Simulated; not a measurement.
# Sc4S4, r2SCAN: a self-consistent calculation at fixed positions

Program: an electronic-structure code (development build), plane waves with its own PAW datasets. The cell is a slab in vacuum. It was generated, and needn't be a real material.

## Input

Lengths are in Å, energies in eV and positions fractional. Keys for the starting density, mixing and convergence are left out.

```yaml
crystal:
  lattice:
    - [6.517649, 0.0, 0.0]
    - [3.022425, 6.334964, 0.0]
    - [0.0, 0.0, 14.13559]
  atoms:
    - { symbol: Sc, position: [0.049457, 0.995403, 0.010564] }
    - { symbol: Sc, position: [0.498731, 0.106642, 0.147863] }
    - { symbol: Sc, position: [0.297379, 0.546295, 0.070572] }
    - { symbol: Sc, position: [0.718734, 0.648004, 0.200642] }
    - { symbol: S, position: [0.471671, 0.779196, 0.049558] }
    - { symbol: S, position: [0.959947, 0.872463, 0.172707] }
    - { symbol: S, position: [0.087742, 0.299154, 0.11821] }
    - { symbol: S, position: [0.504913, 0.409941, 0.22806] }
kpoints:
  mp_grid: { grid: [3, 3, 1], shift: [0.5, 0.0, 0.0] }
magnetization:
  spin_polarized: false
scf:
  occupations: { method: cold, width: 0.0534 }
  lower_state_search: "off"
hamiltonian:
  pseudopotentials: { kind: paw }
  xc: r2scan
basis:
  ecutwfc: 500
```

## Result

- Free energy: -12193.9976 eV per cell, -1524.2497 eV per atom (its zero depends on the PAW datasets)
- Energy extrapolated to zero smearing: -12193.9962 eV per cell
- Valence electrons: 68
- k-points at the start of the run: 5
- Spin: not polarised

Electrons near each atom are the smooth valence density's integral over a sphere (radii in Å: Sc 1.40, S 1.32). The spheres may overlap, only waves up to 11 Å⁻¹ are summed, and the values aren't ionic charges.

| Atom | Electrons |
|---|---|
| Sc 1 | 9.38 |
| Sc 2 | 9.60 |
| Sc 3 | 9.56 |
| Sc 4 | 9.35 |
| S 5 | 5.45 |
| S 6 | 5.31 |
| S 7 | 5.37 |
| S 8 | 5.38 |

Long-wave Fourier components of the smooth valence density, as its integral over the cell times exp(-iG·r), in electrons:

| h k l | d, Å | Re | Im |
|---|---|---|---|
| 0 0 1 | 14.136 | 43.1 | -40.6 |
| 0 0 2 | 7.068 | 1.76 | -37.9 |
| 0 1 0 | 6.335 | 0.67 | 5.61 |
| 1 0 0 | 5.882 | -5.98 | -4.85 |
| 0 1 1 | 5.781 | 6.56 | 8.27 |
| 0 1 -1 | 5.781 | 2.31 | -0.21 |
| 1 1 0 | 5.707 | 3.57 | 2.77 |
| 1 0 1 | 5.431 | 3.50 | -1.18 |
| 1 0 -1 | 5.431 | -3.39 | -18.3 |
| 1 1 1 | 5.292 | 9.35 | 5.38 |
| 1 1 -1 | 5.292 | 1.98 | -3.56 |
| 0 1 2 | 4.717 | 8.81 | 2.58 |
| 0 1 -2 | 4.717 | 6.62 | 0.65 |
| 0 0 3 | 4.712 | -10.7 | -10.5 |

This state isn't known to be the ground state.
